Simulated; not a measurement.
# Ge2Zr2Ba2, a composed functional: a self-consistent calculation at fixed positions

Program: an electronic-structure code (development build), plane waves with its own PAW datasets. The cell is a known structure type with other elements put in, at an estimated volume. It was generated, and needn't be a real material.

## Input

Lengths are in Å, energies in eV and positions fractional. Keys for the starting density, mixing and convergence are left out.

```yaml
crystal:
  lattice:
    - [3.945065, 0.0, 0.0]
    - [0.0, 3.945065, 0.0]
    - [0.0, 0.0, 8.809576]
  atoms:
    - { symbol: Ge, position: [0.0, 0.0, 0.0] }
    - { symbol: Ge, position: [0.5, 0.5, 0.0] }
    - { symbol: Zr, position: [0.0, 0.5, 0.268] }
    - { symbol: Zr, position: [0.5, 0.0, 0.732] }
    - { symbol: Ba, position: [0.0, 0.5, 0.618] }
    - { symbol: Ba, position: [0.5, 0.0, 0.382] }
kpoints:
  mp_grid: { grid: [5, 5, 2], shift: [0.0, 0.0, 0.0] }
magnetization:
  spin_polarized: false
scf:
  occupations: { method: fermi_dirac }
  lower_state_search: "off"
hamiltonian:
  pseudopotentials: { kind: paw }
  xc: { exchange: r2scan, correlation: pbesol }
basis:
  ecutwfc: 500
```

## Result

- Free energy: -28963.9837 eV per cell, -4827.3306 eV per atom (its zero depends on the PAW datasets)
- Energy extrapolated to zero smearing: -28963.8800 eV per cell
- Valence electrons: 72
- k-points at the start of the run: 12
- Spin: not polarised

Electrons near each atom are the smooth valence density's integral over a sphere (radii in Å: Ge 1.40, Zr 1.40, Ba 1.40). The spheres may overlap, only waves up to 11 Å⁻¹ are summed, and the values aren't ionic charges.

| Atom | Electrons |
|---|---|
| Ge 1 | 12.84 |
| Ge 2 | 12.84 |
| Zr 3 | 10.21 |
| Zr 4 | 10.21 |
| Ba 5 | 7.78 |
| Ba 6 | 7.78 |

Long-wave Fourier components of the smooth valence density, as its integral over the cell times exp(-iG·r), in electrons:

| h k l | d, Å | Re | Im |
|---|---|---|---|
| 0 0 1 | 8.810 | 11.3 | 0.00 |
| 0 0 2 | 4.405 | 7.83 | 0.00 |
| 0 1 1 | 3.600 | 0.00 | 8.08 |
| 0 1 -1 | 3.600 | 0.00 | -8.08 |
| 1 0 1 | 3.600 | 0.00 | -8.08 |
| 1 0 -1 | 3.600 | 0.00 | 8.08 |
| 0 1 2 | 2.939 | 0.00 | 3.83 |
| 0 1 -2 | 2.939 | 0.00 | -3.83 |
| 1 0 2 | 2.939 | 0.00 | -3.83 |
| 1 0 -2 | 2.939 | 0.00 | 3.83 |
| 0 0 3 | 2.937 | 26.8 | 0.00 |
| 1 1 0 | 2.790 | 2.05 | 0.00 |
| 1 -1 0 | 2.790 | 2.05 | 0.00 |
| 1 1 1 | 2.659 | 22.9 | 0.00 |

This state isn't known to be the ground state.
